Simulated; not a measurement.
# Ce2Pd2Ge2H2, PBE: a self-consistent calculation at fixed positions

Program: an electronic-structure code (development build), plane waves with its own PAW datasets. The cell is a known structure type with other elements put in, at an estimated volume. It was generated, and needn't be a real material.

## Input

Lengths are in Å, energies in eV and positions fractional. Keys for the starting density, mixing and convergence are left out.

```yaml
crystal:
  lattice:
    - [4.21315786, 0.0, 0.0]
    - [0.0, 4.21315786, 0.0]
    - [0.0, 0.0, 8.17106148]
  atoms:
    - { symbol: Ce, position: [0.25, 0.25, 0.1507] }
    - { symbol: Ce, position: [0.75, 0.75, 0.8493] }
    - { symbol: Pd, position: [0.75, 0.25, 0.5] }
    - { symbol: Pd, position: [0.25, 0.75, 0.5] }
    - { symbol: Ge, position: [0.25, 0.25, 0.6605] }
    - { symbol: Ge, position: [0.75, 0.75, 0.3395] }
    - { symbol: H, position: [0.75, 0.25, 0.0] }
    - { symbol: H, position: [0.25, 0.75, 0.0] }
kpoints:
  mp_grid: { grid: [4, 4, 3], shift: [0.0, 0.0, 0.5] }
magnetization:
  spin_polarized: true
scf:
  occupations: { method: fermi_dirac, width: 0.0259 }
hamiltonian:
  pseudopotentials: { kind: paw }
  xc: pbe
basis:
  ecutwfc: 420
```

## Result

- Free energy: -35723.6862 eV per cell, -4465.4608 eV per atom (its zero depends on the PAW datasets)
- Energy extrapolated to zero smearing: -35723.6736 eV per cell
- Valence electrons: 90
- k-points at the start of the run: 12
- Spin: collinear
- Total spin moment of the cell: about 2.3 μB

Electrons near each atom are the smooth valence density's integral over a sphere (radii in Å: Ce 1.40, Pd 1.40, Ge 1.40, H 0.66). The spheres may overlap, only waves up to 11 Å⁻¹ are summed, and the values aren't ionic charges. The spin moments are the program's own, from other spheres that don't overlap.

| Atom | Electrons | Spin moment, μB |
|---|---|---|
| Ce 1 | 9.24 | 0.86 |
| Ce 2 | 9.24 | 0.86 |
| Pd 3 | 17.51 | 0.05 |
| Pd 4 | 17.51 | 0.05 |
| Ge 5 | 13.17 | 0.01 |
| Ge 6 | 13.17 | 0.01 |
| H 7 | 0.66 | 0.01 |
| H 8 | 0.66 | 0.01 |

Long-wave Fourier components of the smooth valence density, as its integral over the cell times exp(-iG·r), in electrons:

| h k l | d, Å | Re | Im |
|---|---|---|---|
| 0 0 1 | 8.171 | -33.9 | 0.00 |
| 0 0 2 | 4.085 | 15.7 | 0.00 |
| 0 1 1 | 3.745 | 8.22 | 0.00 |
| 0 1 -1 | 3.745 | -8.22 | 0.00 |
| 1 0 1 | 3.745 | 8.22 | 0.00 |
| 1 0 -1 | 3.745 | -8.22 | 0.00 |
| 1 1 0 | 2.979 | -3.60 | 0.00 |
| 1 -1 0 | 2.979 | 3.60 | 0.00 |
| 0 1 2 | 2.933 | -25.5 | 0.00 |
| 0 1 -2 | 2.933 | 25.5 | 0.00 |
| 1 0 2 | 2.933 | -25.5 | 0.00 |
| 1 0 -2 | 2.933 | 25.5 | 0.00 |
| 1 1 1 | 2.799 | -15.5 | 0.00 |
| 1 1 -1 | 2.799 | -15.5 | 0.00 |

This state isn't known to be the ground state. An open f shell has many self-consistent states, and a run often ends in a higher one.
